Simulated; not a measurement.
# NaIO3Si2Eu, r2SCAN: a self-consistent calculation at fixed positions

Program: an electronic-structure code (development build), plane waves with its own PAW datasets. The cell is a stack of two films. It was generated, and needn't be a real material.

## Input

Lengths are in Å, energies in eV and positions fractional. Keys for the starting density, mixing and convergence are left out.

```yaml
crystal:
  lattice:
    - [4.258731, 0.019877, -0.032665]
    - [-0.019436, -4.174695, 0.008685]
    - [-0.063078, -0.017151, 8.352024]
  atoms:
    - { symbol: Na, position: [0.500222, 0.577159, 0.11636] }
    - { symbol: I, position: [0.969156, 0.987258, 0.376607] }
    - { symbol: O, position: [0.02496, 0.537175, 0.124575] }
    - { symbol: O, position: [0.484129, 0.531353, 0.385953] }
    - { symbol: O, position: [0.476613, 0.05574, 0.136544] }
    - { symbol: Si, position: [0.909338, 0.412987, 0.786247] }
    - { symbol: Si, position: [0.914242, 0.923147, 0.933144] }
    - { symbol: Eu, position: [0.398571, 0.915943, 0.637687] }
kpoints:
  mp_grid: { grid: [4, 4, 2], shift: [0.5, 0.5, 0.5] }
magnetization:
  spin_polarized: false
scf:
  occupations: { method: fermi_dirac }
  lower_state_search: standard
hamiltonian:
  pseudopotentials: { kind: paw }
  xc: r2scan
basis:
  ecutwfc: 500
```

## Result

- Free energy: -20765.2200 eV per cell, -2595.6525 eV per atom (its zero depends on the PAW datasets)
- Energy extrapolated to zero smearing: -20765.0875 eV per cell
- Valence electrons: 69
- k-points at the start of the run: 16
- Spin: not polarised

Electrons near each atom are the smooth valence density's integral over a sphere (radii in Å: Na 1.40, I 1.40, O 0.95, Si 1.40, Eu 1.40). The spheres may overlap, only waves up to 11 Å⁻¹ are summed, and the values aren't ionic charges.

| Atom | Electrons |
|---|---|
| Na 1 | 9.02 |
| I 2 | 14.89 |
| O 3 | 5.40 |
| O 4 | 5.34 |
| O 5 | 5.38 |
| Si 6 | 3.19 |
| Si 7 | 2.97 |
| Eu 8 | 14.64 |

Long-wave Fourier components of the smooth valence density, as its integral over the cell times exp(-iG·r), in electrons:

| h k l | d, Å | Re | Im |
|---|---|---|---|
| 0 0 1 | 8.351 | -7.45 | -12.7 |
| 1 0 0 | 4.258 | -6.76 | -4.82 |
| 0 0 2 | 4.176 | -1.43 | -9.79 |
| 0 1 0 | 4.175 | 10.9 | 10.8 |
| 1 0 -1 | 3.817 | -6.36 | 7.71 |
| 1 0 1 | 3.770 | 1.73 | -1.48 |
| 0 1 1 | 3.740 | -16.0 | 3.35 |
| 0 1 -1 | 3.728 | -14.6 | -8.24 |
| 1 0 -2 | 3.004 | 9.61 | -20.0 |
| 1 -1 0 | 2.995 | 2.28 | 2.05 |
| 1 1 0 | 2.967 | 7.88 | -7.09 |
| 1 0 2 | 2.959 | -8.44 | 21.2 |
| 0 1 2 | 2.958 | 3.98 | 4.63 |
| 0 1 -2 | 2.946 | -7.16 | -3.25 |

This state isn't known to be the ground state.
